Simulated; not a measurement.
# BaFe2Si2, PBEsol with spin-orbit coupling: a self-consistent calculation at fixed positions

Program: an electronic-structure code (development build), plane waves with its own PAW datasets. The cell is a known structure type with other elements put in, then strained and with its atoms displaced. It was generated, and needn't be a real material.

## Input

Lengths are in Å, energies in eV and positions fractional. Keys for the starting density, mixing and convergence are left out.

```yaml
crystal:
  lattice:
    - [0.129072, 4.628473, 0.150226]
    - [4.46556, 0.129072, -0.013524]
    - [2.313443, 2.199631, -5.149147]
  atoms:
    - { symbol: Ba, position: [0.923526, 0.978958, 0.045644] }
    - { symbol: Fe, position: [0.74579, 0.240436, 0.53842], spin: 4, spin_axis: [-0.88963, 0.2253, -0.39724] }
    - { symbol: Fe, position: [0.265188, 0.744231, 0.48296], spin: 4, spin_axis: [-0.88963, 0.2253, -0.39724] }
    - { symbol: Si, position: [0.374963, 0.410365, 0.196627] }
    - { symbol: Si, position: [0.600447, 0.615746, 0.798369] }
kpoints:
  mp_grid: { grid: [4, 5, 4], shift: [0.0, 0.0, 0.0] }
magnetization:
  noncollinear: true
  spin_orbit: true
scf:
  occupations: { method: gaussian, width: 0.1134 }
hamiltonian:
  pseudopotentials: { kind: paw_fr }
  xc: pbesol
basis:
  ecutwfc: 420
```

## Result

- Free energy: -16006.4670 eV per cell, -3201.2934 eV per atom (its zero depends on the PAW datasets)
- Energy extrapolated to zero smearing: -16006.4491 eV per cell
- Valence electrons: 50
- k-points at the start of the run: 80
- Spin: spinor wavefunctions
- Total spin moment of the cell: about (-4.3, 2.9, -2.1) μB

Electrons near each atom are the smooth valence density's integral over a sphere (radii in Å: Ba 1.40, Fe 1.40, Si 1.40). The spheres may overlap, only waves up to 11 Å⁻¹ are summed, and the values aren't ionic charges. The spin moments are the program's own, under a smooth weight round each atom that overlaps its neighbours', so an atom can show some of a neighbour's spin and they needn't add up to the total.

| Atom | Electrons | Spin moment (x, y, z), μB |
|---|---|---|
| Ba 1 | 7.45 | 0.00, 0.00, 0.00 |
| Fe 2 | 15.14 | -2.05, 1.37, -1.01 |
| Fe 3 | 15.13 | -2.06, 1.40, -0.97 |
| Si 4 | 3.46 | 0.03, -0.02, 0.01 |
| Si 5 | 3.48 | 0.03, -0.02, 0.01 |

Long-wave Fourier components of the smooth valence density, as its integral over the cell times exp(-iG·r), in electrons:

| h k l | d, Å | Re | Im |
|---|---|---|---|
| 0 0 1 | 5.209 | -19.6 | -0.02 |
| 1 0 0 | 4.328 | 0.05 | 2.44 |
| 1 0 1 | 4.119 | -1.20 | 1.02 |
| 0 1 1 | 4.113 | 6.24 | -0.68 |
| 0 1 0 | 4.087 | 2.38 | 0.99 |
| 1 1 1 | 3.303 | -17.2 | 2.59 |
| 1 -1 0 | 3.119 | -17.4 | 3.55 |
| 1 0 -1 | 2.869 | 8.11 | 2.38 |
| 1 1 0 | 2.843 | 24.9 | 2.04 |
| 0 1 2 | 2.752 | -4.15 | -0.65 |
| 1 -1 -1 | 2.739 | 23.7 | 1.37 |
| 1 1 2 | 2.739 | 24.0 | -2.36 |
| 0 1 -1 | 2.728 | -0.96 | 0.62 |
| 1 0 2 | 2.689 | 8.93 | -1.22 |

This state isn't known to be the ground state.
